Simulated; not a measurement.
# P8Pr8, r2SCAN: a self-consistent calculation at fixed positions

Program: an electronic-structure code (development build), plane waves with its own PAW datasets. The cell is strained, with displaced atoms. It was generated, and needn't be a real material.

## Input

Lengths are in Å, energies in eV and positions fractional. Keys for the starting density, mixing and convergence are left out.

```yaml
crystal:
  lattice:
    - [-5.845205, 3.035755, 2.926121]
    - [2.960411, -2.991278, 5.883381]
    - [5.716097, 5.801474, 0.011821]
  atoms:
    - { symbol: P, position: [0.014359, 3.5e-05, 0.010682] }
    - { symbol: P, position: [0.985381, 0.017688, 0.520587] }
    - { symbol: P, position: [0.988826, 0.494736, 0.745989] }
    - { symbol: P, position: [0.991906, 0.486496, 0.256652] }
    - { symbol: P, position: [0.491042, 0.735576, 0.118789] }
    - { symbol: P, position: [0.494389, 0.744764, 0.615647] }
    - { symbol: P, position: [0.526981, 0.26301, 0.381879] }
    - { symbol: P, position: [0.496118, 0.242497, 0.876076] }
    - { symbol: Pr, position: [0.233876, 0.372135, 0.545649], spin: 2.0 }
    - { symbol: Pr, position: [0.241643, 0.390864, 0.052461], spin: 2.0 }
    - { symbol: Pr, position: [0.240006, 0.883435, 0.319996], spin: 2.0 }
    - { symbol: Pr, position: [0.246078, 0.863928, 0.806251], spin: 2.0 }
    - { symbol: Pr, position: [0.744877, 0.123257, 0.207416], spin: 2.0 }
    - { symbol: Pr, position: [0.741669, 0.11033, 0.671892], spin: 2.0 }
    - { symbol: Pr, position: [0.74507, 0.626125, 0.939172], spin: 2.0 }
    - { symbol: Pr, position: [0.759578, 0.60945, 0.442327], spin: 2.0 }
kpoints:
  mp_grid: { grid: [3, 3, 3], shift: [0.0, 0.5, 0.0] }
magnetization:
  spin_polarized: true
scf:
  occupations: { method: fermi_dirac }
hamiltonian:
  pseudopotentials: { kind: paw }
  xc: r2scan
basis:
  ecutwfc: 500
```

## Result

- Free energy: -61689.7810 eV per cell, -3855.6113 eV per atom (its zero depends on the PAW datasets)
- Energy extrapolated to zero smearing: -61689.6877 eV per cell
- Valence electrons: 144
- k-points at the start of the run: 14
- Spin: collinear
- Total spin moment of the cell: about 15.9 μB

Electrons near each atom are the smooth valence density's integral over a sphere (radii in Å: P 1.39, Pr 1.40). The spheres may overlap, only waves up to 11 Å⁻¹ are summed, and the values aren't ionic charges. The spin moments are the program's own, from other spheres that don't overlap.

| Atom | Electrons | Spin moment, μB |
|---|---|---|
| P 1 | 4.56 | -0.09 |
| P 2 | 4.76 | -0.07 |
| P 3 | 4.67 | -0.08 |
| P 4 | 4.70 | -0.07 |
| P 5 | 4.62 | -0.08 |
| P 6 | 4.63 | -0.08 |
| P 7 | 4.72 | -0.07 |
| P 8 | 4.52 | -0.10 |
| Pr 9 | 10.41 | 1.97 |
| Pr 10 | 10.40 | 1.96 |
| Pr 11 | 10.37 | 2.02 |
| Pr 12 | 10.39 | 1.98 |
| Pr 13 | 10.42 | 1.95 |
| Pr 14 | 10.47 | 1.89 |
| Pr 15 | 10.38 | 2.00 |
| Pr 16 | 10.45 | 1.94 |

Long-wave Fourier components of the smooth valence density, as the integral over the cell of the density times exp(-iG·r), in electrons:

| h k l | d, Å | Re | Im |
|---|---|---|---|
| 0 0 1 | 7.833 | -3.85 | -0.44 |
| 0 1 0 | 7.110 | -1.35 | -0.17 |
| 1 0 0 | 6.824 | 1.97 | 0.83 |
| 1 0 -1 | 6.027 | -2.43 | -2.15 |
| 1 -1 0 | 5.450 | -2.37 | 0.91 |
| 0 1 -1 | 5.418 | 0.50 | 2.19 |
| 0 1 1 | 5.123 | -4.25 | 3.51 |
| 1 -1 -1 | 4.895 | 2.66 | -0.71 |
| 1 0 1 | 4.563 | -0.50 | -2.80 |
| 1 1 0 | 4.524 | 0.82 | -0.39 |
| 1 1 -1 | 4.348 | -0.62 | 1.29 |
| 1 -1 1 | 4.145 | 2.13 | 0.27 |
| 0 0 2 | 3.916 | 2.99 | 1.07 |
| 1 0 -2 | 3.887 | -1.14 | -1.05 |

This state isn't known to be the ground state. An open f shell has many self-consistent states, and a run often ends in a higher one.
